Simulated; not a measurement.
# Sr3P2O8, r2SCAN: a self-consistent calculation at fixed positions

Program: an electronic-structure code (development build), plane waves with its own PAW datasets. The cell matches entry 1529463 of the Crystallography Open Database, at 1.038 times its volume per atom.

## Input

Lengths are in Å, energies in eV and positions fractional. Keys for the starting density, mixing and convergence are left out.

```yaml
crystal:
  lattice:
    - [2.72768458, 1.57482778, 6.67781532]
    - [-2.72768458, 1.57482778, 6.67781532]
    - [0.0, -3.14965556, 6.67781532]
  atoms:
    - { symbol: Sr, position: [0.0, 0.0, 0.0] }
    - { symbol: Sr, position: [0.79332, 0.79332, 0.79332] }
    - { symbol: Sr, position: [0.20668, 0.20668, 0.20668] }
    - { symbol: P, position: [0.59351, 0.59351, 0.59351] }
    - { symbol: P, position: [0.40649, 0.40649, 0.40649] }
    - { symbol: O, position: [0.6716, 0.6716, 0.6716] }
    - { symbol: O, position: [0.3284, 0.3284, 0.3284] }
    - { symbol: O, position: [0.7231, 0.25436, 0.7231] }
    - { symbol: O, position: [0.7231, 0.7231, 0.25436] }
    - { symbol: O, position: [0.25436, 0.7231, 0.7231] }
    - { symbol: O, position: [0.2769, 0.74564, 0.2769] }
    - { symbol: O, position: [0.74564, 0.2769, 0.2769] }
    - { symbol: O, position: [0.2769, 0.2769, 0.74564] }
kpoints:
  mp_grid: { grid: [4, 4, 4], shift: [0.0, 0.0, 0.0] }
magnetization:
  spin_polarized: false
scf:
  occupations: { method: tetrahedron }
  lower_state_search: "off"
hamiltonian:
  pseudopotentials: { kind: paw }
  xc: r2scan
basis:
  ecutwfc: 500
```

## Result

- Free energy: -16752.5157 eV per cell, -1288.6551 eV per atom (its zero depends on the PAW datasets)
- Valence electrons: 88
- k-points at the start of the run: 13
- Spin: not polarised

Electrons near each atom are the smooth valence density's integral over a sphere (radii in Å: Sr 1.40, P 1.39, O 0.95). The spheres may overlap, only waves up to 11 Å⁻¹ are summed, and the values aren't ionic charges.

| Atom | Electrons |
|---|---|
| Sr 1 | 7.99 |
| Sr 2 | 8.01 |
| Sr 3 | 8.01 |
| P 4 | 9.24 |
| P 5 | 9.24 |
| O 6 | 5.88 |
| O 7 | 5.88 |
| O 8 | 5.90 |
| O 9 | 5.90 |
| O 10 | 5.90 |
| O 11 | 5.90 |
| O 12 | 5.90 |
| O 13 | 5.90 |

Long-wave Fourier components of the smooth valence density, as its integral over the cell times exp(-iG·r), in electrons:

| h k l | d, Å | Re | Im |
|---|---|---|---|
| 1 1 1 | 6.678 | -1.30 | 0.00 |
| 0 0 1 | 4.598 | -3.50 | 0.00 |
| 0 1 0 | 4.598 | -3.50 | 0.00 |
| 1 0 0 | 4.598 | -3.50 | 0.00 |
| 0 1 1 | 4.273 | 2.67 | 0.00 |
| 1 0 1 | 4.273 | 2.67 | 0.00 |
| 1 1 0 | 4.273 | 2.67 | 0.00 |
| 1 1 2 | 3.437 | -4.19 | 0.00 |
| 1 2 1 | 3.437 | -4.19 | 0.00 |
| 2 1 1 | 3.437 | -4.19 | 0.00 |
| 2 2 2 | 3.339 | -11.7 | 0.00 |
| 1 2 2 | 3.056 | 8.69 | 0.00 |
| 2 1 2 | 3.056 | 8.69 | 0.00 |
| 2 2 1 | 3.056 | 8.69 | 0.00 |

This state isn't known to be the ground state.
